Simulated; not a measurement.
# Tb2O2S2, PBE: a self-consistent calculation at fixed positions

Program: an electronic-structure code (development build), plane waves with its own PAW datasets. The cell is a known structure type with other elements put in, then strained and with its atoms displaced. It was generated, and needn't be a real material.

## Input

Lengths are in Å, energies in eV and positions fractional. Keys for the starting density, mixing and convergence are left out.

```yaml
crystal:
  lattice:
    - [3.900992, 0.001927, 0.012386]
    - [0.001927, 3.912629, -0.01992]
    - [0.021085, -0.033908, 6.661795]
  atoms:
    - { symbol: Tb, position: [0.963819, 0.524756, 0.198715] }
    - { symbol: Tb, position: [0.528086, 0.014423, 0.806691] }
    - { symbol: O, position: [0.984447, 0.988466, 0.989187] }
    - { symbol: O, position: [0.520859, 0.485272, 0.984965] }
    - { symbol: S, position: [0.040817, 0.547541, 0.622516] }
    - { symbol: S, position: [0.488683, 0.974132, 0.346316] }
kpoints:
  mp_grid: { grid: [5, 5, 3], shift: [0.0, 0.5, 0.0] }
magnetization:
  spin_polarized: false
scf:
  occupations: { method: fermi_dirac }
  lower_state_search: "off"
hamiltonian:
  pseudopotentials: { kind: paw }
  xc: pbe
basis:
  ecutwfc: 420
```

## Result

- Free energy: -22823.8321 eV per cell, -3803.9720 eV per atom (its zero depends on the PAW datasets)
- Energy extrapolated to zero smearing: -22823.1456 eV per cell
- Valence electrons: 62
- k-points at the start of the run: 38
- Spin: not polarised

Electrons near each atom are the smooth valence density's integral over a sphere (radii in Å: Tb 1.40, O 0.95, S 1.32). The spheres may overlap, only waves up to 11 Å⁻¹ are summed, and the values aren't ionic charges.

| Atom | Electrons |
|---|---|
| Tb 1 | 16.85 |
| Tb 2 | 16.92 |
| O 3 | 5.61 |
| O 4 | 5.62 |
| S 5 | 5.16 |
| S 6 | 5.20 |

Long-wave Fourier components of the smooth valence density, as its integral over the cell times exp(-iG·r), in electrons:

| h k l | d, Å | Re | Im |
|---|---|---|---|
| 0 0 1 | 6.661 | 15.9 | 0.09 |
| 0 1 0 | 3.913 | 0.23 | 2.52 |
| 1 0 0 | 3.901 | -0.22 | 5.47 |
| 0 1 -1 | 3.389 | -1.87 | -19.7 |
| 1 0 1 | 3.376 | 0.10 | -15.2 |
| 0 1 1 | 3.359 | 3.56 | 17.9 |
| 1 0 -1 | 3.357 | -1.73 | 22.1 |
| 0 0 2 | 3.331 | -11.0 | 2.04 |
| 1 1 0 | 2.764 | -16.9 | 3.30 |
| 1 -1 0 | 2.761 | -16.9 | -3.84 |
| 1 -1 1 | 2.561 | -0.37 | -1.40 |
| 1 1 -1 | 2.555 | 7.76 | -0.71 |
| 1 1 1 | 2.550 | -0.80 | 2.24 |
| 0 1 -2 | 2.549 | -2.16 | -16.6 |

This state isn't known to be the ground state.
